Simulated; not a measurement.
# Ga3ErV2, PBE: a self-consistent calculation at fixed positions

Program: an electronic-structure code (development build), plane waves with its own PAW datasets. The cell is a crystal's, with a point defect. It was generated, and needn't be a real material.

## Input

Lengths are in Å, energies in eV and positions fractional. Keys for the starting density, mixing and convergence are left out.

```yaml
crystal:
  lattice:
    - [0.07754, 0.033645, 5.348676]
    - [3.333375, -3.305203, 2.701934]
    - [3.280678, 3.330045, -2.604436]
  atoms:
    - { symbol: Ga, position: [0.321522, 0.410562, 0.017287] }
    - { symbol: Ga, position: [0.705442, 0.984587, 0.38814] }
    - { symbol: Ga, position: [0.713881, 0.601524, 0.012971] }
    - { symbol: Er, position: [0.995987, 0.001367, 0.021957] }
    - { symbol: V, position: [0.729465, 0.504567, 0.510823] }
    - { symbol: V, position: [0.27362, 0.511978, 0.537349] }
kpoints:
  mp_grid: { grid: [4, 4, 4], shift: [0.0, 0.0, 0.5] }
magnetization:
  spin_polarized: false
scf:
  occupations: { method: fermi_dirac }
  lower_state_search: "off"
hamiltonian:
  pseudopotentials: { kind: paw }
  xc: pbe
basis:
  ecutwfc: 420
```

## Result

- Free energy: -29260.0033 eV per cell, -4876.6672 eV per atom (its zero depends on the PAW datasets)
- Energy extrapolated to zero smearing: -29259.6469 eV per cell
- Valence electrons: 87
- k-points at the start of the run: 32
- Spin: not polarised

Electrons near each atom are the smooth valence density's integral over a sphere (radii in Å: Ga 1.40, Er 1.40, V 1.40). The spheres may overlap, only waves up to 11 Å⁻¹ are summed, and the values aren't ionic charges.

| Atom | Electrons |
|---|---|
| Ga 1 | 12.19 |
| Ga 2 | 12.21 |
| Ga 3 | 12.23 |
| Er 4 | 20.01 |
| V 5 | 12.03 |
| V 6 | 12.03 |

Long-wave Fourier components of the smooth valence density, as its integral over the cell times exp(-iG·r), in electrons:

| h k l | d, Å | Re | Im |
|---|---|---|---|
| 0 0 1 | 4.712 | 10.4 | -8.45 |
| 0 1 0 | 4.678 | -10.3 | 2.72 |
| 1 1 0 | 4.218 | 11.4 | 10.8 |
| 1 0 0 | 4.197 | 4.56 | 11.4 |
| 1 1 -1 | 4.146 | 6.33 | -7.13 |
| 1 0 -1 | 4.099 | 7.05 | -6.48 |
| 0 1 -1 | 3.334 | 9.47 | 8.30 |
| 0 1 1 | 3.306 | 10.1 | -10.5 |
| 2 1 -1 | 2.673 | 24.0 | -1.98 |
| 1 0 1 | 2.634 | 17.9 | -5.53 |
| 1 1 1 | 2.632 | 13.0 | -3.85 |
| 1 2 0 | 2.608 | 19.0 | 5.40 |
| 1 2 -1 | 2.598 | 25.3 | -7.25 |
| 1 -1 0 | 2.593 | 26.6 | 7.61 |

This state isn't known to be the ground state.
